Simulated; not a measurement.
# F18Ir6Cs6, a composed functional: a self-consistent calculation at fixed positions

Program: an electronic-structure code (development build), plane waves with its own PAW datasets. The cell is a slab in vacuum. It was generated, and needn't be a real material.

## Input

Lengths are in Å, energies in eV and positions fractional. Keys for the starting density, mixing and convergence are left out.

```yaml
crystal:
  lattice:
    - [6.37757, 0.0, 0.0]
    - [3.185879, 11.976595, 0.0]
    - [0.0, 0.0, 19.129484]
  atoms:
    - { symbol: F, position: [0.691266, 0.653212, 0.023514] }
    - { symbol: F, position: [0.339686, 0.301938, 0.208298] }
    - { symbol: F, position: [0.243162, 0.662293, 0.017503] }
    - { symbol: F, position: [0.905104, 0.291471, 0.204065] }
    - { symbol: F, position: [0.535944, 0.502537, 0.096777] }
    - { symbol: F, position: [0.172691, 0.156776, 0.286691] }
    - { symbol: F, position: [0.471485, 0.050349, 0.136663] }
    - { symbol: F, position: [0.153354, 0.685808, 0.327976] }
    - { symbol: F, position: [0.04132, 0.047906, 0.140307] }
    - { symbol: F, position: [0.69622, 0.699293, 0.330722] }
    - { symbol: F, position: [0.18287, 0.210132, 0.061464] }
    - { symbol: F, position: [0.836007, 0.841044, 0.249183] }
    - { symbol: Ir, position: [0.184146, 0.177107, 0.172964] }
    - { symbol: Ir, position: [0.847816, 0.812538, 0.360975] }
    - { symbol: Cs, position: [0.869222, 0.857391, 0.07805] }
    - { symbol: Cs, position: [0.51628, 0.49683, 0.266942] }
    - { symbol: F, position: [0.166143, 0.677658, 0.16924] }
    - { symbol: F, position: [0.836303, 0.315823, 0.358181] }
    - { symbol: F, position: [0.682505, 0.67979, 0.171811] }
    - { symbol: F, position: [0.347161, 0.323183, 0.355811] }
    - { symbol: F, position: [0.355505, 0.856182, 0.081988] }
    - { symbol: F, position: [0.01826, 0.497044, 0.269409] }
    - { symbol: Ir, position: [0.272698, 0.02097, 0.056248] }
    - { symbol: Ir, position: [0.937949, 0.667254, 0.245754] }
    - { symbol: Ir, position: [0.452297, 0.685217, 0.094251] }
    - { symbol: Ir, position: [0.104018, 0.327083, 0.28466] }
    - { symbol: Cs, position: [0.053353, 0.465364, 0.098402] }
    - { symbol: Cs, position: [0.685098, 0.135846, 0.284261] }
    - { symbol: Cs, position: [0.695251, 0.222836, 0.060697] }
    - { symbol: Cs, position: [0.341524, 0.871126, 0.245269] }
kpoints:
  mp_grid: { grid: [3, 2, 1], shift: [0.0, 0.5, 0.0] }
magnetization:
  spin_polarized: false
scf:
  occupations: { method: fermi_dirac }
  lower_state_search: "off"
hamiltonian:
  pseudopotentials: { kind: paw }
  xc: { exchange: b88, correlation: lda }
basis:
  ecutwfc: 420
```

## Result

- Free energy: -121666.5710 eV per cell, -4055.5524 eV per atom (its zero depends on the PAW datasets)
- Energy extrapolated to zero smearing: -121666.0811 eV per cell
- Valence electrons: 282
- k-points at the start of the run: 3
- Spin: not polarised

Electrons near each atom are the smooth valence density's integral over a sphere (radii in Å: F 0.96, Ir 1.40, Cs 1.40). The spheres may overlap, only waves up to 11 Å⁻¹ are summed, and the values aren't ionic charges.

| Atom | Electrons |
|---|---|
| F 1 | 6.68 |
| F 2 | 6.73 |
| F 3 | 6.66 |
| F 4 | 6.74 |
| F 5 | 6.66 |
| F 6 | 6.71 |
| F 7 | 6.71 |
| F 8 | 6.67 |
| F 9 | 6.72 |
| F 10 | 6.71 |
| F 11 | 6.68 |
| F 12 | 6.72 |
| Ir 13 | 15.85 |
| Ir 14 | 15.72 |
| Cs 15 | 6.71 |
| Cs 16 | 6.71 |
| F 17 | 6.71 |
| F 18 | 6.62 |
| F 19 | 6.75 |
| F 20 | 6.66 |
| F 21 | 6.76 |
| F 22 | 6.75 |
| Ir 23 | 15.79 |
| Ir 24 | 15.81 |
| Ir 25 | 15.79 |
| Ir 26 | 15.89 |
| Cs 27 | 6.71 |
| Cs 28 | 6.71 |
| Cs 29 | 6.69 |
| Cs 30 | 6.71 |

Long-wave Fourier components of the smooth valence density, as its integral over the cell times exp(-iG·r), in electrons:

| h k l | d, Å | Re | Im |
|---|---|---|---|
| 0 0 1 | 19.130 | 77.3 | -206 |
| 0 1 0 | 11.977 | -6.78 | 15.1 |
| 0 1 1 | 10.151 | 15.5 | 19.6 |
| 0 1 -1 | 10.151 | 9.12 | -2.00 |
| 0 0 2 | 9.565 | -61.3 | -54.7 |
| 0 1 2 | 7.474 | 18.9 | -1.39 |
| 0 1 -2 | 7.474 | 18.7 | 31.4 |
| 0 0 3 | 6.377 | 28.4 | -15.5 |
| 1 0 0 | 6.163 | 25.8 | -28.3 |
| 1 1 0 | 6.162 | -40.1 | -26.3 |
| 0 2 0 | 5.988 | -58.5 | -27.3 |
| 1 0 1 | 5.866 | -36.0 | -64.6 |
| 1 0 -1 | 5.866 | -3.71 | -1.83 |
| 1 1 1 | 5.866 | -1.37 | 0.14 |

This state isn't known to be the ground state.
